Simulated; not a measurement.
# Y2Pd4Sn2, r2SCAN with spin-orbit coupling: a self-consistent calculation at fixed positions

Program: an electronic-structure code (development build), plane waves with its own PAW datasets. The cell is strained, with displaced atoms. It was generated, and needn't be a real material.

## Input

Lengths are in Å, energies in eV and positions fractional. Keys for the starting density, mixing and convergence are left out.

```yaml
crystal:
  lattice:
    - [-3.344826, 6.756172, 3.411151]
    - [3.261124, 0.030424, 3.266601]
    - [3.339144, 3.399043, -0.047596]
  atoms:
    - { symbol: "Y", position: [0.252135, 0.724356, 0.520609] }
    - { symbol: "Y", position: [0.739263, 0.260312, 0.481296] }
    - { symbol: Pd, position: [0.131265, 0.363734, 0.236247] }
    - { symbol: Pd, position: [0.638724, 0.89344, 0.246795] }
    - { symbol: Pd, position: [0.364868, 0.08979, 0.766884] }
    - { symbol: Pd, position: [0.895288, 0.622413, 0.757272] }
    - { symbol: Sn, position: [0.001266, 0.035941, 0.96768] }
    - { symbol: Sn, position: [0.501498, 0.510684, 0.981826] }
kpoints:
  mp_grid: { grid: [3, 5, 5], shift: [0.0, 0.5, 0.0] }
magnetization:
  noncollinear: true
  spin_orbit: true
scf:
  occupations: { method: fermi_dirac }
hamiltonian:
  pseudopotentials: { kind: paw_fr }
  xc: r2scan
basis:
  ecutwfc: 500
```

## Result

- Free energy: -47687.5436 eV per cell, -5960.9430 eV per atom (its zero depends on the PAW datasets)
- Energy extrapolated to zero smearing: -47687.4838 eV per cell
- Valence electrons: 122
- k-points at the start of the run: 38
- Spin: spinor wavefunctions, with every site's spin moment under 0.01 μB

Electrons near each atom are the smooth valence density's integral over a sphere (radii in Å: Y 1.40, Pd 1.40, Sn 1.40). The spheres may overlap, only waves up to 11 Å⁻¹ are summed, and the values aren't ionic charges.

| Atom | Electrons |
|---|---|
| Y 1 | 9.02 |
| Y 2 | 8.98 |
| Pd 3 | 17.39 |
| Pd 4 | 17.44 |
| Pd 5 | 17.44 |
| Pd 6 | 17.43 |
| Sn 7 | 12.40 |
| Sn 8 | 12.35 |

Long-wave Fourier components of the smooth valence density, as the integral over the cell of the density times exp(-iG·r), in electrons:

| h k l | d, Å | Re | Im |
|---|---|---|---|
| 1 0 0 | 7.803 | 2.01 | -1.83 |
| 1 0 1 | 4.082 | 4.75 | 0.99 |
| 0 1 1 | 3.986 | -4.07 | -1.94 |
| 0 1 0 | 3.964 | 1.76 | -1.27 |
| 0 0 1 | 3.910 | 9.65 | 3.17 |
| 2 0 0 | 3.902 | 4.55 | -1.41 |
| 1 1 1 | 3.835 | 7.43 | -0.80 |
| 1 -1 0 | 3.789 | 3.10 | 3.14 |
| 2 0 1 | 3.381 | -20.9 | 8.49 |
| 1 1 0 | 3.325 | -20.5 | -1.87 |
| 1 -1 -1 | 3.319 | -20.7 | 3.70 |
| 1 0 -1 | 3.107 | -2.94 | -3.16 |
| 2 1 1 | 3.073 | -6.15 | -1.57 |
| 2 -1 0 | 3.036 | 0.82 | -0.70 |

This state isn't known to be the ground state.
